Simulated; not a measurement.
# BaF6Cr, PBE with spin-orbit coupling: a self-consistent calculation at fixed positions

Program: an electronic-structure code (development build), plane waves with its own PAW datasets. The cell is strained, with displaced atoms. It was generated, and needn't be a real material.

## Input

Lengths are in Å, energies in eV and positions fractional. Keys for the starting density, mixing and convergence are left out.

```yaml
crystal:
  lattice:
    - [3.774414, 2.166378, 2.467017]
    - [-3.774097, 2.180299, 2.45415]
    - [0.012215, -4.346817, 2.460707]
  atoms:
    - { symbol: Ba, position: [0.485539, 0.50169, 0.499399] }
    - { symbol: F, position: [0.26073, 0.889875, 0.249384] }
    - { symbol: F, position: [0.258409, 0.256846, 0.892081] }
    - { symbol: F, position: [0.898806, 0.276052, 0.250379] }
    - { symbol: F, position: [0.739617, 0.095963, 0.746687] }
    - { symbol: F, position: [0.113633, 0.745316, 0.743817] }
    - { symbol: F, position: [0.734175, 0.74738, 0.106693] }
    - { symbol: Cr, position: [0.994675, 0.996871, 0.987784] }
kpoints:
  mp_grid: { grid: [4, 4, 4], shift: [0.0, 0.5, 0.5] }
magnetization:
  noncollinear: true
  spin_orbit: true
scf:
  occupations: { method: fermi_dirac }
hamiltonian:
  pseudopotentials: { kind: paw_fr }
  xc: pbe
basis:
  ecutwfc: 420
```

## Result

- Free energy: -14189.1928 eV per cell, -1773.6491 eV per atom (its zero depends on the PAW datasets)
- Energy extrapolated to zero smearing: -14189.0137 eV per cell
- Valence electrons: 66
- k-points at the start of the run: 32
- Spin: spinor wavefunctions, with every site's spin moment under 0.01 μB

Electrons near each atom are the smooth valence density's integral over a sphere (radii in Å: Ba 1.40, F 0.96, Cr 1.40). The spheres may overlap, only waves up to 11 Å⁻¹ are summed, and the values aren't ionic charges.

| Atom | Electrons |
|---|---|
| Ba 1 | 7.28 |
| F 2 | 6.68 |
| F 3 | 6.69 |
| F 4 | 6.67 |
| F 5 | 6.70 |
| F 6 | 6.70 |
| F 7 | 6.68 |
| Cr 8 | 14.64 |

Long-wave Fourier components of the smooth valence density, as its integral over the cell times exp(-iG·r), in electrons:

| h k l | d, Å | Re | Im |
|---|---|---|---|
| 1 0 0 | 4.895 | 13.5 | -0.62 |
| 0 1 0 | 4.889 | 13.9 | 0.83 |
| 0 0 1 | 4.887 | 14.9 | 0.81 |
| 1 -1 0 | 3.774 | 10.8 | 1.20 |
| 0 1 -1 | 3.773 | 11.9 | -1.77 |
| 1 0 -1 | 3.761 | 11.1 | 0.11 |
| 1 0 1 | 3.219 | 15.3 | 1.30 |
| 1 1 0 | 3.212 | 14.4 | 0.29 |
| 0 1 1 | 3.208 | 15.6 | 1.75 |
| 1 -1 1 | 2.994 | 14.2 | 1.51 |
| 1 1 -1 | 2.982 | 15.9 | -1.34 |
| 1 -1 -1 | 2.980 | 14.4 | -1.23 |
| 1 1 1 | 2.461 | -18.8 | 1.00 |
| 2 0 0 | 2.447 | -6.84 | 0.34 |

A later search on this cell and these settings reached a state 107 meV per atom lower, so the state above isn't the ground state.
